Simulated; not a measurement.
# Ag4Eu2, PBE +U: a self-consistent calculation at fixed positions

Program: an electronic-structure code (development build), plane waves with its own PAW datasets. The cell matches entry 1509793 of the Crystallography Open Database, at 0.990 times its volume per atom.

## Input

Lengths are in Å, energies in eV and positions fractional. Keys for the starting density, mixing and convergence are left out.

```yaml
crystal:
  lattice:
    - [-2.36824302, 3.73099174, 4.06781738]
    - [2.36824302, -3.73099174, 4.06781738]
    - [2.36824302, 3.73099174, -4.06781738]
  atoms:
    - { symbol: Ag, position: [0.89, 0.33, 0.56] }
    - { symbol: Ag, position: [0.27, 0.33, 0.94] }
    - { symbol: Ag, position: [0.11, 0.67, 0.44] }
    - { symbol: Ag, position: [0.73, 0.67, 0.06] }
    - { symbol: Eu, position: [0.29, 0.04, 0.25] }
    - { symbol: Eu, position: [0.71, 0.96, 0.75] }
kpoints:
  mp_grid: { grid: [4, 5, 5], shift: [0.0, 0.5, 0.0] }
magnetization:
  spin_polarized: true
scf:
  occupations: { method: fermi_dirac }
hamiltonian:
  pseudopotentials: { kind: paw }
  xc: pbe
  hubbard:
    projectors: all-electron-ortho-atomic
    sites: [{ species: Eu, l: f, u: 3.96, j: 0.99 }]
basis:
  ecutwfc: 420
```

## Result

- Free energy: -47896.5991 eV per cell, -7982.7665 eV per atom (its zero depends on the PAW datasets)
- Energy extrapolated to zero smearing: -47896.5578 eV per cell
- Valence electrons: 110
- k-points at the start of the run: 51
- Spin: collinear
- Total spin moment of the cell: about 14.3 μB

Electrons near each atom are the smooth valence density's integral over a sphere (radii in Å: Ag 1.40, Eu 1.40). The spheres may overlap, only waves up to 11 Å⁻¹ are summed, and the values aren't ionic charges. The spin moments are the program's own, from other spheres that don't overlap.

| Atom | Electrons | Spin moment, μB |
|---|---|---|
| Ag 1 | 18.14 | 0.00 |
| Ag 2 | 18.14 | 0.00 |
| Ag 3 | 18.14 | 0.00 |
| Ag 4 | 18.14 | 0.00 |
| Eu 5 | 14.82 | 6.91 |
| Eu 6 | 14.82 | 6.91 |

Long-wave Fourier components of the smooth valence density, as its integral over the cell times exp(-iG·r), in electrons:

| h k l | d, Å | Re | Im |
|---|---|---|---|
| 0 1 -1 | 5.499 | -14.6 | 0.00 |
| 1 0 0 | 5.499 | 14.6 | 0.00 |
| 0 1 0 | 4.093 | -5.60 | 0.00 |
| 1 0 -1 | 4.093 | -5.60 | 0.00 |
| 1 1 -1 | 4.068 | -11.1 | 0.00 |
| 1 -1 1 | 3.731 | 19.2 | 0.00 |
| 0 2 -1 | 2.852 | 24.0 | 0.00 |
| 1 1 0 | 2.852 | -24.0 | 0.00 |
| 1 1 -2 | 2.852 | 24.0 | 0.00 |
| 2 0 -1 | 2.852 | -24.0 | 0.00 |
| 0 1 -2 | 2.757 | -34.1 | 0.00 |
| 1 0 1 | 2.757 | -34.2 | 0.00 |
| 1 -2 1 | 2.757 | -34.2 | 0.00 |
| 2 -1 0 | 2.757 | -34.1 | 0.00 |

This state isn't known to be the ground state.
